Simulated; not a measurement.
# Sb2Na2Se2O, a composed functional: a self-consistent calculation at fixed positions

Program: an electronic-structure code (development build), plane waves with its own PAW datasets. The cell is a known structure type with other elements put in, at an estimated volume. It was generated, and needn't be a real material.

## Input

Lengths are in Å, energies in eV and positions fractional. Keys for the starting density, mixing and convergence are left out.

```yaml
crystal:
  lattice:
    - [0.0, 4.430522, 0.0]
    - [4.430522, 0.0, 0.0]
    - [2.215261, 2.215261, -8.833051]
  atoms:
    - { symbol: Sb, position: [0.12149, 0.12149, 0.75702] }
    - { symbol: Sb, position: [0.87851, 0.87851, 0.24298] }
    - { symbol: Na, position: [0.3188, 0.3188, 0.3624] }
    - { symbol: Na, position: [0.6812, 0.6812, 0.6376] }
    - { symbol: Se, position: [0.5, 0.0, 0.0] }
    - { symbol: Se, position: [0.0, 0.5, 0.0] }
    - { symbol: O, position: [0.5, 0.5, 0.0] }
kpoints:
  mp_grid: { grid: [3, 3, 1], shift: [0, 0, 0] }
magnetization:
  spin_polarized: false
scf:
  occupations: { method: fermi_dirac }
hamiltonian:
  pseudopotentials: { kind: paw }
  xc:
    exchange: pbe
    correlation: pbe
    exx: { coeff: 0.196, omega: 0.165 }
basis:
  ecutwfc: 420
```

## Result

The hybrid ran on the mesh above. Its free energy and density were then corrected to a 4×4×2 mesh, by adding the change that a PBE run showed between the two meshes.

- Free energy: -27452.8645 eV per cell, -3921.8378 eV per atom (its zero depends on the PAW datasets)
- Valence electrons: 86
- k-points at the start of the run: 4
- Spin: not polarised

Electrons near each atom are the smooth valence density's integral over a sphere (radii in Å: Sb 1.40, Na 1.40, Se 1.40, O 0.95). The spheres may overlap, only waves up to 11 Å⁻¹ are summed, and the values aren't ionic charges.

| Atom | Electrons |
|---|---|
| Sb 1 | 12.98 |
| Sb 2 | 12.98 |
| Na 3 | 8.21 |
| Na 4 | 8.21 |
| Se 5 | 14.78 |
| Se 6 | 14.78 |
| O 7 | 5.51 |

Long-wave Fourier components of the smooth valence density, as its integral over the cell times exp(-iG·r), in electrons:

| h k l | d, Å | Re | Im |
|---|---|---|---|
| 0 0 1 | 8.833 | 26.3 | 0.00 |
| 0 0 2 | 4.417 | 6.06 | 0.00 |
| 0 1 0 | 4.297 | 4.82 | 0.00 |
| 0 1 1 | 4.297 | 4.81 | 0.00 |
| 1 0 0 | 4.297 | 4.82 | 0.00 |
| 1 0 1 | 4.297 | 4.81 | 0.00 |
| 0 1 2 | 3.540 | -4.42 | 0.00 |
| 0 1 -1 | 3.540 | -4.42 | 0.00 |
| 1 0 2 | 3.540 | -4.42 | 0.00 |
| 1 0 -1 | 3.540 | -4.42 | 0.00 |
| 1 1 1 | 3.133 | 14.1 | 0.00 |
| 1 -1 0 | 3.133 | 14.0 | 0.00 |
| 1 1 0 | 2.953 | -24.7 | 0.00 |
| 1 1 2 | 2.953 | -24.8 | 0.00 |

This state isn't known to be the ground state.
